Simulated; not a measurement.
# Cl6Br2SbI3, PBE: a self-consistent calculation at fixed positions

Program: an electronic-structure code (development build), plane waves with its own PAW datasets. The cell is strained, with displaced atoms. It was generated, and needn't be a real material.

## Input

Lengths are in Å, energies in eV and positions fractional. Keys for the starting density, mixing and convergence are left out.

```yaml
crystal:
  lattice:
    - [6.996665, 0.00554, 0.068784]
    - [1.097687, 7.086645, 0.081516]
    - [1.002412, 0.205108, 7.722778]
  atoms:
    - { symbol: Cl, position: [0.725365, 0.687894, 0.478582] }
    - { symbol: Cl, position: [0.278925, 0.289503, 0.596499] }
    - { symbol: Cl, position: [0.845231, 0.216522, 0.513597] }
    - { symbol: Cl, position: [0.14636, 0.817738, 0.524061] }
    - { symbol: Br, position: [0.470288, 0.243359, 0.901999] }
    - { symbol: Br, position: [0.524723, 0.772018, 0.060612] }
    - { symbol: Sb, position: [0.039462, 0.467615, 0.494158] }
    - { symbol: I, position: [0.676701, 0.254392, 0.149752] }
    - { symbol: I, position: [0.325138, 0.794257, 0.830758] }
    - { symbol: I, position: [0.01864, 0.033449, 0.994475] }
    - { symbol: Cl, position: [0.113226, 0.49743, 0.184653] }
    - { symbol: Cl, position: [0.890401, 0.544728, 0.783208] }
kpoints:
  mp_grid: { grid: [3, 3, 3], shift: [0.0, 0.0, 0.5] }
magnetization:
  spin_polarized: false
scf:
  occupations: { method: fermi_dirac }
  lower_state_search: "off"
hamiltonian:
  pseudopotentials: { kind: paw }
  xc: pbe
basis:
  ecutwfc: 420
```

## Result

- Free energy: -41068.8481 eV per cell, -3422.4040 eV per atom (its zero depends on the PAW datasets)
- Energy extrapolated to zero smearing: -41068.8265 eV per cell
- Valence electrons: 122
- k-points at the start of the run: 14
- Spin: not polarised

Electrons near each atom are the smooth valence density's integral over a sphere (radii in Å: Cl 1.28, Br 1.40, Sb 1.40, I 1.40). The spheres may overlap, only waves up to 11 Å⁻¹ are summed, and the values aren't ionic charges.

| Atom | Electrons |
|---|---|
| Cl 1 | 6.17 |
| Cl 2 | 6.32 |
| Cl 3 | 6.18 |
| Cl 4 | 6.12 |
| Br 5 | 5.98 |
| Br 6 | 6.09 |
| Sb 7 | 13.23 |
| I 8 | 14.96 |
| I 9 | 15.05 |
| I 10 | 15.05 |
| Cl 11 | 6.16 |
| Cl 12 | 6.23 |

Long-wave Fourier components of the smooth valence density, as its integral over the cell times exp(-iG·r), in electrons:

| h k l | d, Å | Re | Im |
|---|---|---|---|
| 0 0 1 | 7.710 | 9.08 | 6.93 |
| 0 1 0 | 7.081 | -5.36 | -5.31 |
| 1 0 0 | 6.854 | 17.1 | -4.75 |
| 1 0 1 | 5.494 | 3.18 | -0.14 |
| 1 1 0 | 5.334 | 12.7 | -7.71 |
| 0 1 1 | 5.313 | 8.30 | 2.33 |
| 0 1 -1 | 5.123 | 39.9 | -5.85 |
| 1 0 -1 | 4.818 | -32.9 | 1.26 |
| 1 1 1 | 4.680 | 41.0 | -6.11 |
| 1 -1 0 | 4.597 | -23.3 | -0.02 |
| 1 1 -1 | 4.142 | 16.7 | -1.18 |
| 1 -1 1 | 4.066 | 9.25 | -1.76 |
| 0 0 2 | 3.855 | 24.1 | -5.27 |
| 1 -1 -1 | 3.841 | 1.32 | -4.32 |

This state isn't known to be the ground state.
